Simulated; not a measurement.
# Co2V4O12, PBE +U: a self-consistent calculation at fixed positions

Program: an electronic-structure code (development build), plane waves with its own PAW datasets. The cell matches entry 2002322 of the Crystallography Open Database, at 1.028 times its volume per atom.

## Input

Lengths are in Å, energies in eV and positions fractional. Keys for the starting density, mixing and convergence are left out.

```yaml
crystal:
  lattice:
    - [9.34137957, 0.0, 0.0]
    - [0.0, 3.54035863, 0.0]
    - [2.45627014, 0.0, -6.21967742]
  atoms:
    - { symbol: Co, position: [0.0, 0.0, 0.0] }
    - { symbol: Co, position: [0.5, 0.5, 0.0] }
    - { symbol: V, position: [0.3063, 0.5085, 0.6554] }
    - { symbol: V, position: [0.8063, 0.0085, 0.6554] }
    - { symbol: V, position: [0.1937, 0.0085, 0.3446] }
    - { symbol: V, position: [0.6937, 0.5085, 0.3446] }
    - { symbol: O, position: [0.154, 0.519, 0.89] }
    - { symbol: O, position: [0.654, 0.019, 0.89] }
    - { symbol: O, position: [0.346, 0.019, 0.11] }
    - { symbol: O, position: [0.846, 0.519, 0.11] }
    - { symbol: O, position: [0.465, 0.513, 0.723] }
    - { symbol: O, position: [0.965, 0.013, 0.723] }
    - { symbol: O, position: [0.035, 0.013, 0.277] }
    - { symbol: O, position: [0.535, 0.513, 0.277] }
    - { symbol: O, position: [0.192, 0.516, 0.436] }
    - { symbol: O, position: [0.692, 0.016, 0.436] }
    - { symbol: O, position: [0.308, 0.016, 0.564] }
    - { symbol: O, position: [0.808, 0.516, 0.564] }
kpoints:
  mp_grid: { grid: [2, 5, 3], shift: [0.5, 0.0, 0.5] }
magnetization:
  spin_polarized: true
scf:
  occupations: { method: fermi_dirac }
hamiltonian:
  pseudopotentials: { kind: paw }
  xc: pbe
  hubbard:
    projectors: all-electron-ortho-atomic
    sites:
      - { species: Co, l: d, u: 3.3, j: 0.83 }
      - { species: V, l: d, u: 4.41, j: 0.92 }
basis:
  ecutwfc: 420
```

## Result

- Free energy: -28700.9617 eV per cell, -1594.4979 eV per atom (its zero depends on the PAW datasets)
- Energy extrapolated to zero smearing: -28700.9617 eV per cell
- Valence electrons: 158
- k-points at the start of the run: 15 (the crystal's symmetry wasn't imposed)
- Spin: collinear
- Total spin moment of the cell: about 0.0 μB

Electrons near each atom are the smooth valence density's integral over a sphere (radii in Å: Co 1.39, V 1.40, O 0.95). The spheres may overlap, only waves up to 11 Å⁻¹ are summed, and the values aren't ionic charges. The spin moments are the program's own, from other spheres that don't overlap.

| Atom | Electrons | Spin moment, μB |
|---|---|---|
| Co 1 | 16.21 | -2.51 |
| Co 2 | 16.21 | 2.51 |
| V 3 | 14.12 | -0.03 |
| V 4 | 14.12 | 0.03 |
| V 5 | 14.12 | 0.03 |
| V 6 | 14.12 | -0.03 |
| O 7 | 5.70 | -0.01 |
| O 8 | 5.70 | 0.01 |
| O 9 | 5.70 | 0.01 |
| O 10 | 5.70 | -0.01 |
| O 11 | 5.71 | 0.03 |
| O 12 | 5.71 | -0.03 |
| O 13 | 5.71 | -0.03 |
| O 14 | 5.71 | 0.03 |
| O 15 | 5.78 | 0.00 |
| O 16 | 5.78 | 0.00 |
| O 17 | 5.78 | 0.00 |
| O 18 | 5.78 | 0.00 |

Long-wave Fourier components of the smooth valence density, as its integral over the cell times exp(-iG·r), in electrons:

| h k l | d, Å | Re | Im |
|---|---|---|---|
| 0 0 1 | 6.220 | -1.51 | 0.00 |
| 2 0 1 | 4.400 | 27.6 | 0.00 |
| 2 0 0 | 4.344 | -5.87 | 0.00 |
| 1 1 0 | 3.279 | 38.5 | -0.16 |
| 1 -1 0 | 3.279 | 38.5 | 0.16 |
| 2 0 2 | 3.131 | 56.6 | 0.00 |
| 0 0 2 | 3.110 | 11.4 | 0.00 |
| 1 1 1 | 3.082 | -18.6 | 3.08 |
| 1 -1 1 | 3.082 | -18.6 | -3.08 |
| 2 0 -1 | 3.071 | 63.0 | 0.00 |
| 1 1 -1 | 2.748 | 43.3 | -1.16 |
| 1 -1 -1 | 2.748 | 43.3 | 1.16 |
| 1 1 2 | 2.431 | 1.92 | 3.06 |
| 1 -1 2 | 2.431 | 1.92 | -3.06 |

This state isn't known to be the ground state.
